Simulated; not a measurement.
# Li2N2B6, PBE: a self-consistent calculation at fixed positions

Program: an electronic-structure code (development build), plane waves with its own PAW datasets. The cell is a known structure type with other elements put in, then strained and with its atoms displaced. It was generated, and needn't be a real material.

## Input

Lengths are in Å, energies in eV and positions fractional. Keys for the starting density, mixing and convergence are left out.

```yaml
crystal:
  lattice:
    - [1.959828, -4.20236, -0.027063]
    - [-0.011455, 2.488767, -3.814263]
    - [5.777637, -0.059754, -0.022277]
  atoms:
    - { symbol: Li, position: [0.014714, 0.99559, 0.009263] }
    - { symbol: Li, position: [0.027892, 0.519134, 0.495905] }
    - { symbol: "N", position: [0.509735, 0.756285, 0.741851] }
    - { symbol: "N", position: [0.528545, 0.251725, 0.264067] }
    - { symbol: B, position: [0.979462, 0.760237, 0.768475] }
    - { symbol: B, position: [0.503445, 0.229149, 0.746993] }
    - { symbol: B, position: [8.9e-05, 0.251576, 0.779885] }
    - { symbol: B, position: [0.981543, 0.220768, 0.264955] }
    - { symbol: B, position: [0.519539, 0.773293, 0.253783] }
    - { symbol: B, position: [0.96819, 0.748602, 0.266707] }
kpoints:
  mp_grid: { grid: [5, 5, 4], shift: [0.0, 0.0, 0.0] }
magnetization:
  spin_polarized: false
scf:
  occupations: { method: tetrahedron }
  lower_state_search: "off"
hamiltonian:
  pseudopotentials: { kind: paw }
  xc: pbe
basis:
  ecutwfc: 420
```

## Result

- Free energy: -2086.3953 eV per cell, -208.6395 eV per atom (its zero depends on the PAW datasets)
- Valence electrons: 34
- k-points at the start of the run: 51
- Spin: not polarised

Electrons near each atom are the smooth valence density's integral over a sphere (radii in Å: Li 1.40, N 1.02, B 1.15). The spheres may overlap, only waves up to 11 Å⁻¹ are summed, and the values aren't ionic charges.

| Atom | Electrons |
|---|---|
| Li 1 | 5.50 |
| Li 2 | 4.84 |
| N 3 | 4.31 |
| N 4 | 4.32 |
| B 5 | 2.33 |
| B 6 | 2.32 |
| B 7 | 2.30 |
| B 8 | 2.37 |
| B 9 | 2.39 |
| B 10 | 2.38 |

Long-wave Fourier components of the smooth valence density, as its integral over the cell times exp(-iG·r), in electrons:

| h k l | d, Å | Re | Im |
|---|---|---|---|
| 0 0 1 | 5.026 | -0.43 | -0.26 |
| 1 0 1 | 3.930 | 1.75 | -0.18 |
| 0 1 0 | 3.826 | 1.01 | 0.38 |
| 1 -1 0 | 3.817 | -0.07 | 0.00 |
| 1 -1 1 | 3.540 | 0.26 | 0.17 |
| 0 1 1 | 3.526 | 0.12 | -0.29 |
| 1 0 0 | 3.513 | 0.13 | 1.17 |
| 1 0 2 | 2.799 | 7.58 | -1.07 |
| 0 1 -1 | 2.718 | 7.60 | -0.10 |
| 1 -1 -1 | 2.705 | 7.60 | -0.41 |
| 0 0 2 | 2.513 | -6.92 | 0.96 |
| 1 -1 2 | 2.424 | 0.66 | -0.46 |
| 0 1 2 | 2.413 | 0.28 | -0.09 |
| 1 0 -1 | 2.380 | 0.04 | 0.28 |

This state isn't known to be the ground state.
